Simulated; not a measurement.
# F10Ag2B2, PBE: a self-consistent calculation at fixed positions

Program: an electronic-structure code (development build), plane waves with its own PAW datasets. The cell is disordered. It was generated, and needn't be a real material.

## Input

Lengths are in Å, energies in eV and positions fractional. Keys for the starting density, mixing and convergence are left out.

```yaml
crystal:
  lattice:
    - [5.349655, 0.628663, 0.545941]
    - [-0.440631, 6.002941, -0.841212]
    - [1.083805, 0.773614, 5.922678]
  atoms:
    - { symbol: F, position: [0.770528, 0.874772, 0.101507] }
    - { symbol: F, position: [0.735378, 0.145982, 0.315892] }
    - { symbol: F, position: [0.698238, 0.560858, 0.211685] }
    - { symbol: F, position: [0.571882, 0.154709, 0.048653] }
    - { symbol: F, position: [0.564094, 0.766614, 0.538301] }
    - { symbol: F, position: [0.207313, 0.083983, 0.417959] }
    - { symbol: F, position: [0.928407, 0.872565, 0.384127] }
    - { symbol: F, position: [0.234962, 0.987222, 0.023481] }
    - { symbol: F, position: [0.55586, 0.785773, 0.887841] }
    - { symbol: F, position: [0.656134, 0.050094, 0.680677] }
    - { symbol: Ag, position: [0.216375, 0.503749, 0.161746] }
    - { symbol: Ag, position: [0.895821, 0.42877, 0.74913] }
    - { symbol: B, position: [0.464265, 0.406871, 0.539365] }
    - { symbol: B, position: [0.050744, 0.895206, 0.744264] }
kpoints:
  mp_grid: { grid: [4, 3, 3], shift: [0.0, 0.5, 0.5] }
magnetization:
  spin_polarized: false
scf:
  occupations: { method: fermi_dirac }
  lower_state_search: "off"
hamiltonian:
  pseudopotentials: { kind: paw }
  xc: pbe
basis:
  ecutwfc: 420
```

## Result

- Free energy: -23541.0808 eV per cell, -1681.5058 eV per atom (its zero depends on the PAW datasets)
- Energy extrapolated to zero smearing: -23540.8259 eV per cell
- Valence electrons: 114
- k-points at the start of the run: 19
- Spin: not polarised

Electrons near each atom are the smooth valence density's integral over a sphere (radii in Å: F 0.96, Ag 1.40, B 1.15). The spheres may overlap, only waves up to 11 Å⁻¹ are summed, and the values aren't ionic charges.

| Atom | Electrons |
|---|---|
| F 1 | 6.40 |
| F 2 | 6.42 |
| F 3 | 6.51 |
| F 4 | 6.42 |
| F 5 | 6.43 |
| F 6 | 6.46 |
| F 7 | 6.41 |
| F 8 | 6.44 |
| F 9 | 6.44 |
| F 10 | 6.44 |
| Ag 11 | 17.59 |
| Ag 12 | 17.62 |
| B 13 | 1.75 |
| B 14 | 1.69 |

Long-wave Fourier components of the smooth valence density, as its integral over the cell times exp(-iG·r), in electrons:

| h k l | d, Å | Re | Im |
|---|---|---|---|
| 0 1 0 | 6.072 | -0.57 | 2.55 |
| 0 0 1 | 5.807 | 8.68 | -9.95 |
| 1 0 0 | 5.178 | 1.06 | 14.8 |
| 1 0 1 | 4.582 | -18.7 | -5.47 |
| 0 1 -1 | 4.265 | -9.24 | 2.93 |
| 0 1 1 | 4.131 | -3.77 | 0.19 |
| 1 1 0 | 4.014 | -13.9 | 1.05 |
| 1 -1 0 | 3.870 | -9.24 | 11.6 |
| 1 1 1 | 3.671 | 19.6 | -2.14 |
| 1 -1 1 | 3.644 | -4.99 | -17.2 |
| 1 0 -1 | 3.405 | 8.44 | -6.93 |
| 0 2 0 | 3.036 | 23.8 | 4.38 |
| 1 1 -1 | 3.026 | -27.8 | 14.2 |
| 1 0 2 | 2.920 | -19.0 | -8.99 |

This state isn't known to be the ground state.
